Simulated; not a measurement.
# Zr2Os2, a composed functional: a self-consistent calculation at fixed positions

Program: an electronic-structure code (development build), plane waves with its own PAW datasets. The cell is strained, with displaced atoms. It was generated, and needn't be a real material.

## Input

Lengths are in Å, energies in eV and positions fractional. Keys for the starting density, mixing and convergence are left out.

```yaml
crystal:
  lattice:
    - [3.247012, -0.09985, -3.155382]
    - [-0.054487, 3.235464, 0.045362]
    - [3.389972, -0.009125, 3.298342]
  atoms:
    - { symbol: Zr, position: [0.973331, 0.466401, 0.449156] }
    - { symbol: Zr, position: [0.522796, 0.506627, 0.987999] }
    - { symbol: Os, position: [0.028501, 0.046066, 0.00284] }
    - { symbol: Os, position: [0.486355, 0.00127, 0.508064] }
kpoints:
  mp_grid: { grid: [4, 6, 4], shift: [0.0, 0.0, 0.0] }
magnetization:
  spin_polarized: false
scf:
  occupations: { method: fermi_dirac, width: 0.1144 }
  lower_state_search: "off"
hamiltonian:
  pseudopotentials: { kind: paw }
  xc: { exchange: rpw86, correlation: pbe }
basis:
  ecutwfc: 420
```

## Result

- Free energy: -31367.6125 eV per cell, -7841.9031 eV per atom (its zero depends on the PAW datasets)
- Energy extrapolated to zero smearing: -31367.5722 eV per cell
- Valence electrons: 56
- k-points at the start of the run: 52
- Spin: not polarised

Electrons near each atom are the smooth valence density's integral over a sphere (radii in Å: Zr 1.40, Os 1.40). The spheres may overlap, only waves up to 11 Å⁻¹ are summed, and the values aren't ionic charges.

| Atom | Electrons |
|---|---|
| Zr 1 | 10.42 |
| Zr 2 | 10.34 |
| Os 3 | 14.99 |
| Os 4 | 14.91 |

Long-wave Fourier components of the smooth valence density, as its integral over the cell times exp(-iG·r), in electrons:

| h k l | d, Å | Re | Im |
|---|---|---|---|
| 0 0 1 | 4.728 | 0.43 | -1.70 |
| 1 0 0 | 4.523 | -0.18 | -0.61 |
| 1 0 1 | 3.315 | 7.34 | -4.34 |
| 0 1 0 | 3.233 | 6.38 | -4.02 |
| 1 0 -1 | 3.224 | 6.65 | 2.16 |
| 1 -1 0 | 2.686 | -0.05 | -0.12 |
| 0 1 -1 | 2.672 | -0.24 | -2.45 |
| 0 1 1 | 2.665 | -1.07 | 0.45 |
| 1 1 0 | 2.577 | -0.55 | -6.72 |
| 0 0 2 | 2.364 | 21.0 | 2.23 |
| 1 -1 1 | 2.355 | 21.7 | 1.95 |
| 1 -1 -1 | 2.317 | 20.8 | -0.39 |
| 1 1 1 | 2.276 | 18.9 | -0.69 |
| 2 0 0 | 2.261 | 19.5 | -0.96 |

This state isn't known to be the ground state.
